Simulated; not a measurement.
# K4Al4F15, r2SCAN: a self-consistent calculation at fixed positions

Program: an electronic-structure code (development build), plane waves with its own PAW datasets. The cell is a crystal's, with a point defect. It was generated, and needn't be a real material.

## Input

Lengths are in Å, energies in eV and positions fractional. Keys for the starting density, mixing and convergence are left out.

```yaml
crystal:
  lattice:
    - [5.214653, 0.02888, -6.337323]
    - [-0.003917, 5.178713, -0.026865]
    - [5.16764, -0.036714, 6.298813]
  atoms:
    - { symbol: K, position: [0.248189, 0.493523, 0.745525] }
    - { symbol: K, position: [0.755518, 0.480087, 0.257023] }
    - { symbol: K, position: [0.987459, 0.002681, 0.509915] }
    - { symbol: K, position: [0.507456, 0.995869, 0.002724] }
    - { symbol: Al, position: [0.001599, 0.029008, 0.001471] }
    - { symbol: Al, position: [0.498469, 0.987567, 0.48886] }
    - { symbol: Al, position: [0.251753, 0.519359, 0.262652] }
    - { symbol: Al, position: [0.750793, 0.484772, 0.758912] }
    - { symbol: F, position: [0.357202, 0.997044, 0.649104] }
    - { symbol: F, position: [0.845823, 0.982574, 0.146495] }
    - { symbol: F, position: [0.384968, 0.494524, 0.113354] }
    - { symbol: F, position: [0.136535, 0.988687, 0.861118] }
    - { symbol: F, position: [0.637853, 0.998447, 0.367939] }
    - { symbol: F, position: [0.098536, 0.505378, 0.375152] }
    - { symbol: F, position: [0.617775, 0.493493, 0.890076] }
    - { symbol: F, position: [0.163744, 0.794372, 0.157435] }
    - { symbol: F, position: [0.668274, 0.768201, 0.662776] }
    - { symbol: F, position: [0.100304, 0.303884, 0.109167] }
    - { symbol: F, position: [0.595711, 0.288352, 0.598649] }
    - { symbol: F, position: [0.35243, 0.184583, 0.348273] }
    - { symbol: F, position: [0.863565, 0.21511, 0.854554] }
    - { symbol: F, position: [0.398674, 0.689056, 0.397577] }
    - { symbol: F, position: [0.891938, 0.69014, 0.899486] }
kpoints:
  mp_grid: { grid: [3, 4, 3], shift: [0.5, 0.5, 0.0] }
magnetization:
  spin_polarized: false
scf:
  occupations: { method: cold, width: 0.0206 }
  lower_state_search: "off"
hamiltonian:
  pseudopotentials: { kind: paw }
  xc: r2scan
basis:
  ecutwfc: 500
```

## Result

- Free energy: -20512.5738 eV per cell, -891.8510 eV per atom (its zero depends on the PAW datasets)
- Energy extrapolated to zero smearing: -20512.5738 eV per cell
- Valence electrons: 153
- k-points at the start of the run: 18
- Spin: not polarised

Electrons near each atom are the smooth valence density's integral over a sphere (radii in Å: K 1.40, Al 1.40, F 0.96). The spheres may overlap, only waves up to 11 Å⁻¹ are summed, and the values aren't ionic charges.

| Atom | Electrons |
|---|---|
| K 1 | 7.79 |
| K 2 | 7.80 |
| K 3 | 7.80 |
| K 4 | 7.79 |
| Al 5 | 3.90 |
| Al 6 | 4.29 |
| Al 7 | 5.00 |
| Al 8 | 4.70 |
| F 9 | 6.75 |
| F 10 | 6.74 |
| F 11 | 6.79 |
| F 12 | 6.79 |
| F 13 | 6.83 |
| F 14 | 6.81 |
| F 15 | 6.83 |
| F 16 | 6.83 |
| F 17 | 6.81 |
| F 18 | 6.83 |
| F 19 | 6.80 |
| F 20 | 6.82 |
| F 21 | 6.86 |
| F 22 | 6.87 |
| F 23 | 6.80 |

Long-wave Fourier components of the smooth valence density, as the integral over the cell of the density times exp(-iG·r), in electrons:

| h k l | d, Å | Re | Im |
|---|---|---|---|
| 1 0 0 | 8.051 | -4.32 | -2.69 |
| 0 0 1 | 7.992 | 5.06 | -4.89 |
| 1 0 -1 | 6.318 | 22.1 | 5.15 |
| 1 0 1 | 5.191 | 4.60 | 0.52 |
| 0 1 0 | 5.178 | 4.42 | -0.04 |
| 1 1 0 | 4.366 | 3.31 | 3.30 |
| 0 1 -1 | 4.362 | -5.00 | -3.32 |
| 1 -1 0 | 4.345 | 2.85 | 2.90 |
| 0 1 1 | 4.331 | -5.57 | 3.92 |
| 1 1 -1 | 4.026 | -4.83 | -7.13 |
| 2 0 0 | 4.026 | -3.76 | -3.94 |
| 0 0 2 | 3.996 | -5.17 | 6.53 |
| 1 -1 -1 | 3.985 | -4.18 | -8.47 |
| 2 0 -1 | 3.913 | -4.28 | 3.32 |

This state isn't known to be the ground state.
